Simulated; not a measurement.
# Cl6Ru2, r2SCAN: a self-consistent calculation at fixed positions

Program: an electronic-structure code (development build), plane waves with its own PAW datasets. The cell is a known structure type with other elements put in, at an estimated volume. It was generated, and needn't be a real material.

## Input

Lengths are in Å, energies in eV and positions fractional. Keys for the starting density, mixing and convergence are left out.

```yaml
crystal:
  lattice:
    - [0.0, 6.797092, 0.0]
    - [5.923535, -3.398546, 0.0]
    - [-1.845309, 3.398546, -5.67754]
  atoms:
    - { symbol: Cl, position: [0.7369, 0.0, 0.0] }
    - { symbol: Cl, position: [0.2631, 0.0, 0.0] }
    - { symbol: Cl, position: [0.30765, 0.1744, 0.5591] }
    - { symbol: Cl, position: [0.69235, 0.8256, 0.4409] }
    - { symbol: Cl, position: [0.17873, 0.55276, 0.1953] }
    - { symbol: Cl, position: [0.82127, 0.44724, 0.8047] }
    - { symbol: Ru, position: [0.34131, 0.91264, 0.23002] }
    - { symbol: Ru, position: [0.65869, 0.08736, 0.76998] }
kpoints:
  mp_grid: { grid: [3, 3, 3], shift: [0.0, 0.0, 0.0] }
magnetization:
  spin_polarized: false
scf:
  occupations: { method: tetrahedron }
  lower_state_search: "off"
hamiltonian:
  pseudopotentials: { kind: paw }
  xc: r2scan
basis:
  ecutwfc: 500
```

## Result

- Free energy: -18283.7017 eV per cell, -2285.4627 eV per atom (its zero depends on the PAW datasets)
- Valence electrons: 74
- k-points at the start of the run: 10
- Spin: not polarised

Electrons near each atom are the smooth valence density's integral over a sphere (radii in Å: Cl 1.28, Ru 1.40). The spheres may overlap, only waves up to 11 Å⁻¹ are summed, and the values aren't ionic charges.

| Atom | Electrons |
|---|---|
| Cl 1 | 6.34 |
| Cl 2 | 6.34 |
| Cl 3 | 6.34 |
| Cl 4 | 6.34 |
| Cl 5 | 6.36 |
| Cl 6 | 6.36 |
| Ru 7 | 15.58 |
| Ru 8 | 15.58 |

Long-wave Fourier components of the smooth valence density, as its integral over the cell times exp(-iG·r), in electrons:

| h k l | d, Å | Re | Im |
|---|---|---|---|
| 0 0 1 | 5.678 | 7.92 | 0.00 |
| 0 1 0 | 5.633 | 28.8 | 0.00 |
| 1 -1 1 | 5.552 | -14.6 | 0.00 |
| 1 0 0 | 5.552 | -14.6 | 0.00 |
| 1 0 1 | 4.873 | -24.4 | 0.00 |
| 1 -1 0 | 4.873 | -24.4 | 0.00 |
| 0 1 -1 | 4.811 | -14.6 | 0.00 |
| 0 1 1 | 3.495 | 20.8 | 0.00 |
| 1 0 -1 | 3.433 | 23.8 | 0.00 |
| 1 -1 2 | 3.433 | 23.8 | 0.00 |
| 1 1 0 | 3.414 | -10.2 | 0.00 |
| 1 -2 1 | 3.414 | -10.2 | 0.00 |
| 2 -1 1 | 3.398 | 28.9 | 0.00 |
| 1 0 2 | 2.964 | -6.91 | 0.00 |

This state isn't known to be the ground state.
